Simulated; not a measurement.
# In4Se8Mn2, PBE +U: a self-consistent calculation at fixed positions

Program: an electronic-structure code (development build), plane waves with its own PAW datasets. The cell is a known structure type with other elements put in, at an estimated volume. It was generated, and needn't be a real material.

## Input

Lengths are in Å, energies in eV and positions fractional. Keys for the starting density, mixing and convergence are left out.

```yaml
crystal:
  lattice:
    - [0.0, 5.510366, 5.510366]
    - [5.510366, 0.0, 5.510366]
    - [5.510366, 5.510366, 0.0]
  atoms:
    - { symbol: In, position: [0.625, 0.625, 0.625] }
    - { symbol: In, position: [0.125, 0.625, 0.625] }
    - { symbol: In, position: [0.625, 0.625, 0.125] }
    - { symbol: In, position: [0.625, 0.125, 0.625] }
    - { symbol: Se, position: [0.38, 0.38, 0.38] }
    - { symbol: Se, position: [0.39, 0.87, 0.87] }
    - { symbol: Se, position: [0.38, 0.38, 0.86] }
    - { symbol: Se, position: [0.87, 0.39, 0.87] }
    - { symbol: Se, position: [0.86, 0.38, 0.38] }
    - { symbol: Se, position: [0.87, 0.87, 0.87] }
    - { symbol: Se, position: [0.38, 0.86, 0.38] }
    - { symbol: Se, position: [0.87, 0.87, 0.39] }
    - { symbol: Mn, position: [0.0, 0.0, 0.0] }
    - { symbol: Mn, position: [0.25, 0.25, 0.25] }
kpoints:
  mp_grid: { grid: [3, 3, 3], shift: [0.0, 0.0, 0.0] }
magnetization:
  spin_polarized: false
scf:
  occupations: { method: fermi_dirac, width: 0.0227 }
  lower_state_search: "off"
hamiltonian:
  pseudopotentials: { kind: paw }
  xc: pbe
  hubbard:
    projectors: all-electron-ortho-atomic
    sites: [{ species: Mn, l: d, u_eff: 4.99 }]
basis:
  ecutwfc: 420
```

## Result

- Free energy: -73935.8008 eV per cell, -5281.1286 eV per atom (its zero depends on the PAW datasets)
- Energy extrapolated to zero smearing: -73935.7851 eV per cell
- Valence electrons: 210
- k-points at the start of the run: 4
- Spin: not polarised

Electrons near each atom are the smooth valence density's integral over a sphere (radii in Å: In 1.40, Se 1.40, Mn 1.40). The spheres may overlap, only waves up to 11 Å⁻¹ are summed, and the values aren't ionic charges.

| Atom | Electrons |
|---|---|
| In 1 | 11.48 |
| In 2 | 11.48 |
| In 3 | 11.48 |
| In 4 | 11.48 |
| Se 5 | 15.12 |
| Se 6 | 15.12 |
| Se 7 | 15.12 |
| Se 8 | 15.12 |
| Se 9 | 15.12 |
| Se 10 | 15.12 |
| Se 11 | 15.12 |
| Se 12 | 15.12 |
| Mn 13 | 14.21 |
| Mn 14 | 14.21 |

Eigenvalues of the Hubbard occupation matrices (for one spin):

- Mn 13 3d: 0.29 0.29 0.29 0.98 0.98
- Mn 14 3d: 0.29 0.29 0.29 0.98 0.98

Long-wave Fourier components of the smooth valence density, as its integral over the cell times exp(-iG·r), in electrons:

| h k l | d, Å | Re | Im |
|---|---|---|---|
| 0 0 1 | 6.363 | -6.11 | 6.11 |
| 0 1 0 | 6.363 | -6.11 | 6.11 |
| 1 0 0 | 6.363 | -6.11 | 6.11 |
| 1 1 1 | 6.363 | -6.11 | -6.11 |
| 1 2 1 | 3.896 | 23.8 | 0.00 |
| 2 1 1 | 3.896 | 23.8 | 0.00 |
| 0 1 -1 | 3.896 | 23.8 | 0.00 |
| 1 0 -1 | 3.896 | 23.8 | 0.00 |
| 1 1 2 | 3.896 | 23.8 | 0.00 |
| 1 -1 0 | 3.896 | 23.8 | 0.00 |
| 0 1 2 | 3.323 | 21.5 | 21.5 |
| 0 2 1 | 3.323 | 21.5 | 21.5 |
| 1 0 2 | 3.323 | 21.5 | 21.5 |
| 1 1 -1 | 3.323 | 21.5 | -21.5 |

A later search on this cell and these settings reached a state 64 meV per atom lower, so the state above isn't the ground state.
